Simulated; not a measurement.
# InNCe3, PBE: a self-consistent calculation at fixed positions

Program: an electronic-structure code (development build), plane waves with its own PAW datasets. The cell is a known structure type with other elements put in, then strained and with its atoms displaced. It was generated, and needn't be a real material.

## Input

Lengths are in Å, energies in eV and positions fractional. Keys for the starting density, mixing and convergence are left out.

```yaml
crystal:
  lattice:
    - [4.992094, 0.029858, 0.059325]
    - [0.029858, 4.937464, 0.059273]
    - [0.059325, 0.059273, 4.869065]
  atoms:
    - { symbol: In, position: [0.988889, 0.999109, 0.023486] }
    - { symbol: "N", position: [0.485066, 0.488633, 0.490989] }
    - { symbol: Ce, position: [0.482606, 0.503888, 0.020586] }
    - { symbol: Ce, position: [0.999342, 0.50296, 0.494001] }
    - { symbol: Ce, position: [0.489775, 0.996002, 0.503446] }
kpoints:
  mp_grid: { grid: [4, 4, 4], shift: [0.0, 0.5, 0.5] }
magnetization:
  spin_polarized: false
scf:
  occupations: { method: fermi_dirac }
  lower_state_search: "off"
hamiltonian:
  pseudopotentials: { kind: paw }
  xc: pbe
basis:
  ecutwfc: 420
```

## Result

- Free energy: -25712.6882 eV per cell, -5142.5376 eV per atom (its zero depends on the PAW datasets)
- Energy extrapolated to zero smearing: -25712.4391 eV per cell
- Valence electrons: 54
- k-points at the start of the run: 32
- Spin: not polarised

Electrons near each atom are the smooth valence density's integral over a sphere (radii in Å: In 1.40, N 1.02, Ce 1.40). The spheres may overlap, only waves up to 11 Å⁻¹ are summed, and the values aren't ionic charges.

| Atom | Electrons |
|---|---|
| In 1 | 11.53 |
| N 2 | 4.87 |
| Ce 3 | 9.48 |
| Ce 4 | 9.43 |
| Ce 5 | 9.44 |

Long-wave Fourier components of the smooth valence density, as its integral over the cell times exp(-iG·r), in electrons:

| h k l | d, Å | Re | Im |
|---|---|---|---|
| 1 0 0 | 4.991 | -2.08 | -1.09 |
| 0 1 0 | 4.936 | -2.10 | 0.31 |
| 0 0 1 | 4.867 | -2.23 | -2.99 |
| 1 1 0 | 3.530 | 6.65 | 1.36 |
| 1 0 1 | 3.527 | 6.64 | 0.05 |
| 0 1 1 | 3.508 | 6.65 | 0.25 |
| 1 -1 0 | 3.489 | 6.65 | 1.06 |
| 1 0 -1 | 3.444 | 6.63 | 1.31 |
| 0 1 -1 | 3.425 | 6.60 | 0.17 |
| 1 1 1 | 2.905 | 16.9 | -1.08 |
| 1 -1 -1 | 2.836 | 15.8 | 2.87 |
| 1 -1 1 | 2.836 | 16.1 | -0.53 |
| 1 1 -1 | 2.812 | 15.6 | 2.31 |
| 2 0 0 | 2.495 | 18.3 | 2.54 |

This state isn't known to be the ground state.
